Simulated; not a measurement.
# Li4Sn2Zn2, PBE: a self-consistent calculation at fixed positions

Program: an electronic-structure code (development build), plane waves with its own PAW datasets. The cell is strained, with displaced atoms. It was generated, and needn't be a real material.

## Input

Lengths are in Å, energies in eV and positions fractional. Keys for the starting density, mixing and convergence are left out.

```yaml
crystal:
  lattice:
    - [-3.230917, 6.57584, 3.244939]
    - [3.238462, -0.011856, 3.276196]
    - [3.243336, 3.302494, -0.01673]
  atoms:
    - { symbol: Li, position: [0.153546, 0.430853, 0.22423] }
    - { symbol: Li, position: [0.630679, 0.872401, 0.246351] }
    - { symbol: Li, position: [0.362408, 0.07391, 0.750836] }
    - { symbol: Li, position: [0.878788, 0.617682, 0.726902] }
    - { symbol: Sn, position: [0.009516, 0.013997, 0.979148] }
    - { symbol: Sn, position: [0.482221, 0.555803, 0.089905] }
    - { symbol: Zn, position: [0.250144, 0.699673, 0.546821] }
    - { symbol: Zn, position: [0.76707, 0.219388, 0.455234] }
kpoints:
  mp_grid: { grid: [3, 5, 5], shift: [0.0, 0.0, 0.0] }
magnetization:
  spin_polarized: false
scf:
  occupations: { method: fermi_dirac }
  lower_state_search: "off"
hamiltonian:
  pseudopotentials: { kind: paw }
  xc: pbe
basis:
  ecutwfc: 420
```

## Result

- Free energy: -19506.3977 eV per cell, -2438.2997 eV per atom (its zero depends on the PAW datasets)
- Energy extrapolated to zero smearing: -19506.3508 eV per cell
- Valence electrons: 64
- k-points at the start of the run: 38
- Spin: not polarised

Electrons near each atom are the smooth valence density's integral over a sphere (radii in Å: Li 1.40, Sn 1.40, Zn 1.40). The spheres may overlap, only waves up to 11 Å⁻¹ are summed, and the values aren't ionic charges.

| Atom | Electrons |
|---|---|
| Li 1 | 2.95 |
| Li 2 | 2.89 |
| Li 3 | 2.97 |
| Li 4 | 2.76 |
| Sn 5 | 12.26 |
| Sn 6 | 12.37 |
| Zn 7 | 11.13 |
| Zn 8 | 11.01 |

Long-wave Fourier components of the smooth valence density, as its integral over the cell times exp(-iG·r), in electrons:

| h k l | d, Å | Re | Im |
|---|---|---|---|
| 1 0 0 | 7.524 | 1.13 | -2.69 |
| 1 0 1 | 3.982 | 5.37 | 4.76 |
| 0 1 0 | 3.959 | -0.71 | 3.42 |
| 0 1 1 | 3.916 | -0.15 | 7.76 |
| 0 0 1 | 3.793 | -0.08 | -3.83 |
| 1 -1 0 | 3.785 | -0.45 | 10.4 |
| 1 1 1 | 3.768 | 0.19 | -10.7 |
| 2 0 0 | 3.762 | -0.67 | 3.13 |
| 2 0 1 | 3.298 | 26.6 | -4.86 |
| 1 1 0 | 3.277 | 27.0 | 0.36 |
| 1 -1 -1 | 3.239 | 21.6 | 2.54 |
| 2 1 1 | 3.001 | 4.06 | 3.44 |
| 2 -1 0 | 3.000 | 0.58 | -4.22 |
| 1 0 -1 | 2.998 | -4.06 | -7.15 |

This state isn't known to be the ground state.
